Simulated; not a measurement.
# Pd4Fe2Ge2S8, PBE: a self-consistent calculation at fixed positions

Program: an electronic-structure code (development build), plane waves with its own PAW datasets. The cell is disordered. It was generated, and needn't be a real material.

## Input

Lengths are in Å, energies in eV and positions fractional. Keys for the starting density, mixing and convergence are left out.

```yaml
crystal:
  lattice:
    - [6.727294, 0.235869, -1.826779]
    - [0.604433, 6.506716, -0.71614]
    - [0.664996, 0.261368, 7.763891]
  atoms:
    - { symbol: Pd, position: [0.00684, 0.966658, 0.823543] }
    - { symbol: Pd, position: [0.319198, 0.165409, 0.198335] }
    - { symbol: Pd, position: [0.361533, 0.511084, 0.688132] }
    - { symbol: Pd, position: [0.642789, 0.438927, 0.334444] }
    - { symbol: Fe, position: [0.960781, 0.702872, 0.484815] }
    - { symbol: Fe, position: [0.042002, 0.246676, 0.53638] }
    - { symbol: Ge, position: [0.317664, 0.876963, 0.47431] }
    - { symbol: Ge, position: [0.086252, 0.42492, 0.915528] }
    - { symbol: S, position: [0.899971, 0.209587, 0.120321] }
    - { symbol: S, position: [0.68119, 0.743911, 0.708503] }
    - { symbol: S, position: [0.635864, 0.081276, 0.521439] }
    - { symbol: S, position: [0.250239, 0.722897, 0.130564] }
    - { symbol: S, position: [0.621485, 0.174067, 0.851617] }
    - { symbol: S, position: [0.426104, 0.883889, 0.912884] }
    - { symbol: S, position: [0.646398, 0.843212, 0.221653] }
    - { symbol: S, position: [0.681047, 0.540572, 0.986826] }
kpoints:
  mp_grid: { grid: [3, 3, 3], shift: [0.0, 0.5, 0.5] }
magnetization:
  spin_polarized: false
scf:
  occupations: { method: fermi_dirac }
  lower_state_search: "off"
hamiltonian:
  pseudopotentials: { kind: paw }
  xc: pbe
basis:
  ecutwfc: 420
```

## Result

- Free energy: -52643.9647 eV per cell, -3290.2478 eV per atom (its zero depends on the PAW datasets)
- Energy extrapolated to zero smearing: -52643.5351 eV per cell
- Valence electrons: 180
- k-points at the start of the run: 14
- Spin: not polarised

Electrons near each atom are the smooth valence density's integral over a sphere (radii in Å: Pd 1.40, Fe 1.40, Ge 1.40, S 1.32). The spheres may overlap, only waves up to 11 Å⁻¹ are summed, and the values aren't ionic charges.

| Atom | Electrons |
|---|---|
| Pd 1 | 16.92 |
| Pd 2 | 16.91 |
| Pd 3 | 16.94 |
| Pd 4 | 16.90 |
| Fe 5 | 14.89 |
| Fe 6 | 14.87 |
| Ge 7 | 12.46 |
| Ge 8 | 12.39 |
| S 9 | 4.99 |
| S 10 | 5.04 |
| S 11 | 4.99 |
| S 12 | 5.01 |
| S 13 | 5.01 |
| S 14 | 5.01 |
| S 15 | 5.02 |
| S 16 | 5.02 |

Long-wave Fourier components of the smooth valence density, as its integral over the cell times exp(-iG·r), in electrons:

| h k l | d, Å | Re | Im |
|---|---|---|---|
| 0 0 1 | 7.666 | -18.6 | 7.10 |
| 1 0 0 | 6.795 | 8.28 | -17.6 |
| 0 1 0 | 6.493 | -4.86 | -6.19 |
| 1 0 -1 | 5.576 | -8.34 | -21.7 |
| 1 1 0 | 5.066 | 4.39 | -11.6 |
| 0 1 -1 | 5.060 | 16.3 | -8.57 |
| 0 1 1 | 4.856 | -6.07 | -11.3 |
| 1 0 1 | 4.705 | 5.64 | 18.1 |
| 1 1 -1 | 4.574 | 12.9 | -11.2 |
| 1 -1 0 | 4.395 | 12.3 | -5.00 |
| 1 -1 -1 | 3.954 | 35.5 | 0.21 |
| 1 1 1 | 3.947 | -23.3 | 17.1 |
| 0 0 2 | 3.833 | 5.01 | 10.4 |
| 1 -1 1 | 3.686 | -30.2 | 17.7 |

This state isn't known to be the ground state.
